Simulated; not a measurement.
# Pd2HgSe4, a composed functional: a self-consistent calculation at fixed positions

Program: an electronic-structure code (development build), plane waves with its own PAW datasets. The cell is a known structure type with other elements put in, then strained and with its atoms displaced. It was generated, and needn't be a real material.

## Input

Lengths are in Å, energies in eV and positions fractional. Keys for the starting density, mixing and convergence are left out.

```yaml
crystal:
  lattice:
    - [-0.00317, 5.337323, 0.0185]
    - [5.539102, -0.00317, 0.082989]
    - [2.689891, 2.649672, -5.225487]
  atoms:
    - { symbol: Pd, position: [0.767273, 0.275517, 0.476009] }
    - { symbol: Hg, position: [0.99014, 0.015058, 0.029479] }
    - { symbol: Se, position: [0.42105, 0.441705, 0.680374] }
    - { symbol: Se, position: [0.568554, 0.128827, 0.297912] }
    - { symbol: Se, position: [0.889889, 0.884054, 0.704964] }
    - { symbol: Se, position: [0.185451, 0.572997, 0.28032] }
    - { symbol: Pd, position: [0.471648, 0.451961, 0.014272] }
kpoints:
  mp_grid: { grid: [3, 2, 2], shift: [0, 0, 0] }
magnetization:
  spin_polarized: false
scf:
  occupations: { method: fermi_dirac }
hamiltonian:
  pseudopotentials: { kind: paw }
  xc:
    exchange: hjs_pbesol
    correlation: pbesol
    exx: { coeff: 0.151, omega: 0.279 }
basis:
  ecutwfc: 420
```

## Result

The hybrid ran on the mesh above. Its free energy and density were then corrected to a 4×4×4 mesh, by adding the change that a PBEsol run showed between the two meshes.

- Free energy: -49259.5680 eV per cell, -7037.0811 eV per atom (its zero depends on the PAW datasets)
- Valence electrons: 120
- k-points at the start of the run: 8
- Spin: not polarised

Electrons near each atom are the smooth valence density's integral over a sphere (radii in Å: Pd 1.40, Hg 1.40, Se 1.40). The spheres may overlap, only waves up to 11 Å⁻¹ are summed, and the values aren't ionic charges.

| Atom | Electrons |
|---|---|
| Pd 1 | 17.88 |
| Hg 2 | 18.63 |
| Se 3 | 15.27 |
| Se 4 | 15.47 |
| Se 5 | 14.97 |
| Se 6 | 15.40 |
| Pd 7 | 17.86 |

Long-wave Fourier components of the smooth valence density, as its integral over the cell times exp(-iG·r), in electrons:

| h k l | d, Å | Re | Im |
|---|---|---|---|
| 0 0 1 | 5.274 | 0.23 | -7.73 |
| 0 1 0 | 4.964 | -5.72 | -20.6 |
| 0 1 1 | 4.844 | -4.44 | 9.86 |
| 1 0 0 | 4.775 | -5.16 | 8.63 |
| 1 0 1 | 4.749 | -2.54 | -11.5 |
| 1 -1 0 | 3.845 | 18.2 | 4.53 |
| 1 1 1 | 3.840 | 13.5 | 2.64 |
| 1 1 0 | 3.143 | 41.1 | 43.1 |
| 1 -1 1 | 3.131 | 35.5 | 37.7 |
| 1 -1 -1 | 3.084 | 30.4 | -36.3 |
| 1 1 2 | 3.067 | 33.5 | -42.5 |
| 0 1 -1 | 3.009 | 13.1 | 7.68 |
| 1 0 -1 | 2.946 | 9.05 | -14.8 |
| 0 1 2 | 2.929 | 7.19 | -15.6 |

This state isn't known to be the ground state.
